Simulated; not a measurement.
# Mg2Fe4N8, RPBE: a self-consistent calculation at fixed positions

Program: an electronic-structure code (development build), plane waves with its own PAW datasets. The cell is a known structure type with other elements put in, at an estimated volume. It was generated, and needn't be a real material.

## Input

Lengths are in Å, energies in eV and positions fractional. Keys for the starting density, mixing and convergence are left out.

```yaml
crystal:
  lattice:
    - [0.0, 4.106727, 4.106727]
    - [4.106727, 0.0, 4.106727]
    - [4.106727, 4.106727, 0.0]
  atoms:
    - { symbol: Mg, position: [0.0, 0.0, 0.0] }
    - { symbol: Mg, position: [0.25, 0.25, 0.25] }
    - { symbol: Fe, position: [0.625, 0.625, 0.625] }
    - { symbol: Fe, position: [0.125, 0.625, 0.625] }
    - { symbol: Fe, position: [0.625, 0.625, 0.125] }
    - { symbol: Fe, position: [0.625, 0.125, 0.625] }
    - { symbol: "N", position: [0.3855, 0.3855, 0.3855] }
    - { symbol: "N", position: [0.4065, 0.8645, 0.8645] }
    - { symbol: "N", position: [0.3855, 0.3855, 0.8435] }
    - { symbol: "N", position: [0.8645, 0.4065, 0.8645] }
    - { symbol: "N", position: [0.8435, 0.3855, 0.3855] }
    - { symbol: "N", position: [0.8645, 0.8645, 0.8645] }
    - { symbol: "N", position: [0.3855, 0.8435, 0.3855] }
    - { symbol: "N", position: [0.8645, 0.8645, 0.4065] }
kpoints:
  mp_grid: { grid: [4, 4, 4], shift: [0.0, 0.0, 0.0] }
magnetization:
  spin_polarized: false
scf:
  occupations: { method: fermi_dirac }
  lower_state_search: "off"
hamiltonian:
  pseudopotentials: { kind: paw }
  xc: rpbe
basis:
  ecutwfc: 420
```

## Result

- Free energy: -24872.7313 eV per cell, -1776.6237 eV per atom (its zero depends on the PAW datasets)
- Energy extrapolated to zero smearing: -24872.3902 eV per cell
- Valence electrons: 124
- k-points at the start of the run: 8
- Spin: not polarised

Electrons near each atom are the smooth valence density's integral over a sphere (radii in Å: Mg 1.40, Fe 1.40, N 1.02). The spheres may overlap, only waves up to 11 Å⁻¹ are summed, and the values aren't ionic charges.

| Atom | Electrons |
|---|---|
| Mg 1 | 10.19 |
| Mg 2 | 10.19 |
| Fe 3 | 16.70 |
| Fe 4 | 16.70 |
| Fe 5 | 16.70 |
| Fe 6 | 16.70 |
| N 7 | 4.84 |
| N 8 | 4.84 |
| N 9 | 4.84 |
| N 10 | 4.84 |
| N 11 | 4.84 |
| N 12 | 4.84 |
| N 13 | 4.84 |
| N 14 | 4.84 |

Long-wave Fourier components of the smooth valence density, as its integral over the cell times exp(-iG·r), in electrons:

| h k l | d, Å | Re | Im |
|---|---|---|---|
| 0 0 1 | 4.742 | -13.3 | 13.3 |
| 0 1 0 | 4.742 | -13.3 | 13.3 |
| 1 0 0 | 4.742 | -13.3 | 13.3 |
| 1 1 1 | 4.742 | -13.3 | -13.3 |
| 0 1 -1 | 2.904 | 14.4 | 0.00 |
| 1 0 -1 | 2.904 | 14.4 | 0.00 |
| 1 1 2 | 2.904 | 14.4 | 0.00 |
| 1 2 1 | 2.904 | 14.4 | 0.00 |
| 1 -1 0 | 2.904 | 14.4 | 0.00 |
| 2 1 1 | 2.904 | 14.4 | 0.00 |
| 0 1 2 | 2.476 | 20.2 | 20.2 |
| 0 2 1 | 2.476 | 20.2 | 20.2 |
| 1 0 2 | 2.476 | 20.2 | 20.2 |
| 1 2 2 | 2.476 | 20.2 | -20.2 |

This state isn't known to be the ground state.
